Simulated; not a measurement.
# Mn2F4, a composed functional: a self-consistent calculation at fixed positions

Program: an electronic-structure code (development build), plane waves with its own PAW datasets. The cell is a known structure type with other elements put in, at an estimated volume. It was generated, and needn't be a real material.

## Input

Lengths are in Å, energies in eV and positions fractional. Keys for the starting density, mixing and convergence are left out.

```yaml
crystal:
  lattice:
    - [3.278646, 0.0, 0.0]
    - [0.0, 4.527087, 0.0]
    - [0.53361, 0.0, 4.548707]
  atoms:
    - { symbol: Mn, position: [0.0, 0.0, 0.0], spin: 4.5 }
    - { symbol: Mn, position: [0.5, 0.5, 0.5], spin: -4.5 }
    - { symbol: F, position: [0.9607, 0.2968, 0.2951] }
    - { symbol: F, position: [0.5393, 0.7968, 0.2049] }
    - { symbol: F, position: [0.0393, 0.7032, 0.7049] }
    - { symbol: F, position: [0.4607, 0.2032, 0.7951] }
kpoints:
  mp_grid: { grid: [6, 4, 4], shift: [0, 0, 0] }
magnetization:
  spin_polarized: true
scf:
  occupations: { method: fermi_dirac }
hamiltonian:
  pseudopotentials: { kind: paw }
  xc:
    exchange: pbe
    correlation: pbe
    exx: { coeff: 0.169, omega: 0.245 }
basis:
  ecutwfc: 420
```

## Result

- Free energy: -11032.8165 eV per cell, -1838.8028 eV per atom (its zero depends on the PAW datasets)
- Energy extrapolated to zero smearing: -11032.8165 eV per cell
- Valence electrons: 58
- k-points at the start of the run: 52
- Spin: collinear
- Total spin moment of the cell: about 0.0 μB

Electrons near each atom are the smooth valence density's integral over a sphere (radii in Å: Mn 1.40, F 0.96). The spheres may overlap, only waves up to 11 Å⁻¹ are summed, and the values aren't ionic charges. The spin moments are the program's own, from other spheres that don't overlap.

| Atom | Electrons | Spin moment, μB |
|---|---|---|
| Mn 1 | 14.91 | 3.94 |
| Mn 2 | 14.91 | -3.94 |
| F 3 | 6.84 | -0.02 |
| F 4 | 6.84 | 0.02 |
| F 5 | 6.84 | -0.02 |
| F 6 | 6.84 | 0.02 |

Long-wave Fourier components of the smooth valence density, as its integral over the cell times exp(-iG·r), in electrons:

| h k l | d, Å | Re | Im |
|---|---|---|---|
| 0 1 1 | 3.209 | 23.3 | 0.00 |
| 0 1 -1 | 3.209 | 23.3 | 0.00 |
| 1 0 1 | 2.807 | 19.2 | 0.00 |
| 1 1 0 | 2.643 | 13.4 | 0.00 |
| 1 -1 0 | 2.643 | 13.4 | 0.00 |
| 1 0 -1 | 2.513 | 8.52 | 0.00 |
| 1 1 1 | 2.386 | -18.2 | 0.00 |
| 1 -1 1 | 2.386 | 18.2 | 0.00 |
| 0 0 2 | 2.274 | 1.85 | 0.00 |
| 0 2 0 | 2.264 | 2.07 | 0.00 |
| 1 1 -1 | 2.197 | 14.6 | 0.00 |
| 1 -1 -1 | 2.197 | -14.6 | 0.00 |
| 0 1 2 | 2.032 | 8.41 | 0.00 |
| 0 1 -2 | 2.032 | -8.41 | 0.00 |

This state isn't known to be the ground state.
